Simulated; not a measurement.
# ZrB2, PBE: a self-consistent calculation at fixed positions

Program: an electronic-structure code (development build), plane waves with its own PAW datasets. The cell matches entry 1510857 of the Crystallography Open Database, at 1.024 times its volume per atom.

## Input

Lengths are in Å, energies in eV and positions fractional. Keys for the starting density, mixing and convergence are left out.

```yaml
crystal:
  lattice:
    - [1.597491, 2.766934, 0.0]
    - [-1.597491, 2.766934, 0.0]
    - [0.0, 0.0, 3.560842]
  atoms:
    - { symbol: Zr, position: [0.0, 0.0, 0.0] }
    - { symbol: B, position: [0.3333, 0.3334, 0.5] }
    - { symbol: B, position: [0.6666, 0.6667, 0.5] }
kpoints:
  mp_grid: { grid: [6, 6, 5], shift: [0.0, 0.0, 0.0] }
magnetization:
  spin_polarized: false
scf:
  occupations: { method: fermi_dirac }
  lower_state_search: "off"
hamiltonian:
  pseudopotentials: { kind: paw }
  xc: pbe
basis:
  ecutwfc: 420
```

## Result

- Free energy: -4498.6747 eV per cell, -1499.5582 eV per atom (its zero depends on the PAW datasets)
- Energy extrapolated to zero smearing: -4498.6648 eV per cell
- Valence electrons: 18
- k-points at the start of the run: 39
- Spin: not polarised

Electrons near each atom are the smooth valence density's integral over a sphere (radii in Å: Zr 1.40, B 1.15). The spheres may overlap, only waves up to 11 Å⁻¹ are summed, and the values aren't ionic charges.

| Atom | Electrons |
|---|---|
| Zr 1 | 10.31 |
| B 2 | 3.17 |
| B 3 | 3.17 |

Long-wave Fourier components of the smooth valence density, as its integral over the cell times exp(-iG·r), in electrons:

| h k l | d, Å | Re | Im |
|---|---|---|---|
| 0 0 1 | 3.561 | 3.65 | 0.00 |
| 0 1 0 | 2.767 | 4.08 | 0.00 |
| 1 0 0 | 2.767 | 4.08 | 0.00 |
| 1 1 0 | 2.767 | 4.09 | 0.00 |
| 0 1 1 | 2.185 | 4.42 | 0.00 |
| 0 1 -1 | 2.185 | 4.42 | 0.00 |
| 1 0 1 | 2.185 | 4.42 | 0.00 |
| 1 0 -1 | 2.185 | 4.42 | 0.00 |
| 1 1 1 | 2.185 | 4.42 | 0.00 |
| 1 1 -1 | 2.185 | 4.42 | 0.00 |
| 0 0 2 | 1.780 | 2.98 | 0.00 |
| 1 -1 0 | 1.597 | 1.96 | 0.00 |
| 1 2 0 | 1.597 | 1.96 | 0.00 |
| 2 1 0 | 1.597 | 1.96 | 0.00 |

This state isn't known to be the ground state.
